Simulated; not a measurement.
# P, PBE: a self-consistent calculation at fixed positions

Program: an electronic-structure code (development build), plane waves with its own PAW datasets. The system is an isolated atom, molecule or cluster in a periodic box.

## Input

Lengths are in Å, energies in eV and positions fractional. Keys for the starting density, mixing and convergence are left out.

```yaml
crystal:
  lattice:
    - [7.681876, 0.0, 0.0]
    - [0.0, 8.540878, 0.0]
    - [0.0, 0.0, 6.042431]
  atoms:
    - { symbol: P, position: [0.867139, 0.490954, 0.989785] }
kpoints:
  mp_grid: { grid: [1, 1, 1], shift: [0.0, 0.0, 0.0] }
magnetization:
  spin_polarized: false
scf:
  occupations: { method: fermi_dirac }
  lower_state_search: "off"
hamiltonian:
  pseudopotentials: { kind: paw }
  xc: pbe
basis:
  ecutwfc: 420
```

## Result

- Free energy: -750.6886 eV per cell, -750.6886 eV per atom (its zero depends on the PAW datasets)
- Energy extrapolated to zero smearing: -750.4811 eV per cell
- Valence electrons: 5
- k-points at the start of the run: 1
- Spin: not polarised

Electrons near each atom are the smooth valence density's integral over a sphere (radii in Å: P 1.39). The spheres may overlap, only waves up to 11 Å⁻¹ are summed, and the values aren't ionic charges.

| Atom | Electrons |
|---|---|
| P 1 | 3.69 |

Long-wave Fourier components of the smooth valence density, as its integral over the cell times exp(-iG·r), in electrons:

| h k l | d, Å | Re | Im |
|---|---|---|---|
| 0 1 0 | 8.541 | -4.32 | -0.25 |
| 1 0 0 | 7.682 | 2.81 | 3.10 |
| 0 0 1 | 6.042 | 3.79 | 0.24 |
| 1 1 0 | 5.712 | -2.28 | -2.83 |
| 1 -1 0 | 5.712 | -2.59 | -2.55 |
| 0 1 1 | 4.933 | -3.28 | -0.40 |
| 0 1 -1 | 4.933 | -3.30 | 0.02 |
| 1 0 1 | 4.749 | 1.99 | 2.50 |
| 1 0 -1 | 4.749 | 2.30 | 2.23 |
| 0 2 0 | 4.270 | 2.82 | 0.32 |
| 1 1 1 | 4.151 | -1.61 | -2.28 |
| 1 1 -1 | 4.151 | -1.89 | -2.05 |
| 1 -1 1 | 4.151 | -1.86 | -2.08 |
| 1 -1 -1 | 4.151 | -2.11 | -1.83 |

This state isn't known to be the ground state.
